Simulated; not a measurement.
# O6Pb2TeMg, a composed functional: a self-consistent calculation at fixed positions

Program: an electronic-structure code (development build), plane waves with its own PAW datasets. The cell is strained, with displaced atoms. It was generated, and needn't be a real material.

## Input

Lengths are in Å, energies in eV and positions fractional. Keys for the starting density, mixing and convergence are left out.

```yaml
crystal:
  lattice:
    - [-0.017793, 4.009714, 3.916096]
    - [3.974188, 0.086367, 3.811937]
    - [3.997532, 3.928898, 0.063023]
  atoms:
    - { symbol: O, position: [0.732617, 0.275216, 0.262253] }
    - { symbol: O, position: [0.273409, 0.72758, 0.250148] }
    - { symbol: O, position: [0.263783, 0.7383, 0.743631] }
    - { symbol: O, position: [0.753615, 0.253214, 0.727303] }
    - { symbol: O, position: [0.266616, 0.244708, 0.74958] }
    - { symbol: O, position: [0.730724, 0.749498, 0.260993] }
    - { symbol: Pb, position: [0.24289, 0.263318, 0.23566] }
    - { symbol: Pb, position: [0.767065, 0.75301, 0.737093] }
    - { symbol: Te, position: [0.52316, 0.496193, 0.488142] }
    - { symbol: Mg, position: [0.991001, 0.008805, 0.000777] }
kpoints:
  mp_grid: { grid: [4, 4, 4], shift: [0.0, 0.5, 0.5] }
magnetization:
  spin_polarized: false
scf:
  occupations: { method: gaussian, width: 0.0535 }
  lower_state_search: "off"
hamiltonian:
  pseudopotentials: { kind: paw }
  xc: { exchange: { rpw86: 0.38, b88: 0.62 }, correlation: pbe }
basis:
  ecutwfc: 420
```

## Result

- Free energy: -36292.2991 eV per cell, -3629.2299 eV per atom (its zero depends on the PAW datasets)
- Energy extrapolated to zero smearing: -36292.2991 eV per cell
- Valence electrons: 90
- k-points at the start of the run: 32
- Spin: not polarised

Electrons near each atom are the smooth valence density's integral over a sphere (radii in Å: O 0.95, Pb 1.40, Te 1.40, Mg 1.40). The spheres may overlap, only waves up to 11 Å⁻¹ are summed, and the values aren't ionic charges.

| Atom | Electrons |
|---|---|
| O 1 | 5.88 |
| O 2 | 5.77 |
| O 3 | 5.72 |
| O 4 | 5.84 |
| O 5 | 5.76 |
| O 6 | 5.90 |
| Pb 7 | 11.82 |
| Pb 8 | 11.81 |
| Te 9 | 16.09 |
| Mg 10 | 9.82 |

Long-wave Fourier components of the smooth valence density, as its integral over the cell times exp(-iG·r), in electrons:

| h k l | d, Å | Re | Im |
|---|---|---|---|
| 1 0 0 | 4.601 | -5.02 | 2.08 |
| 1 1 1 | 4.573 | -6.75 | 0.52 |
| 0 0 1 | 4.473 | -5.30 | -0.89 |
| 0 1 0 | 4.437 | -6.20 | -0.69 |
| 0 1 1 | 3.995 | 10.6 | 1.80 |
| 1 0 1 | 3.923 | 10.7 | -1.56 |
| 1 1 0 | 3.830 | 10.6 | -0.66 |
| 2 1 1 | 2.801 | 20.5 | -1.69 |
| 1 1 2 | 2.801 | 20.8 | 0.64 |
| 1 -1 0 | 2.797 | 20.7 | 0.28 |
| 1 0 -1 | 2.779 | 20.2 | -5.00 |
| 1 2 1 | 2.750 | 20.4 | 0.35 |
| 0 1 -1 | 2.683 | 19.8 | -3.10 |
| 1 -1 -1 | 2.411 | -1.82 | 2.91 |

This state isn't known to be the ground state.
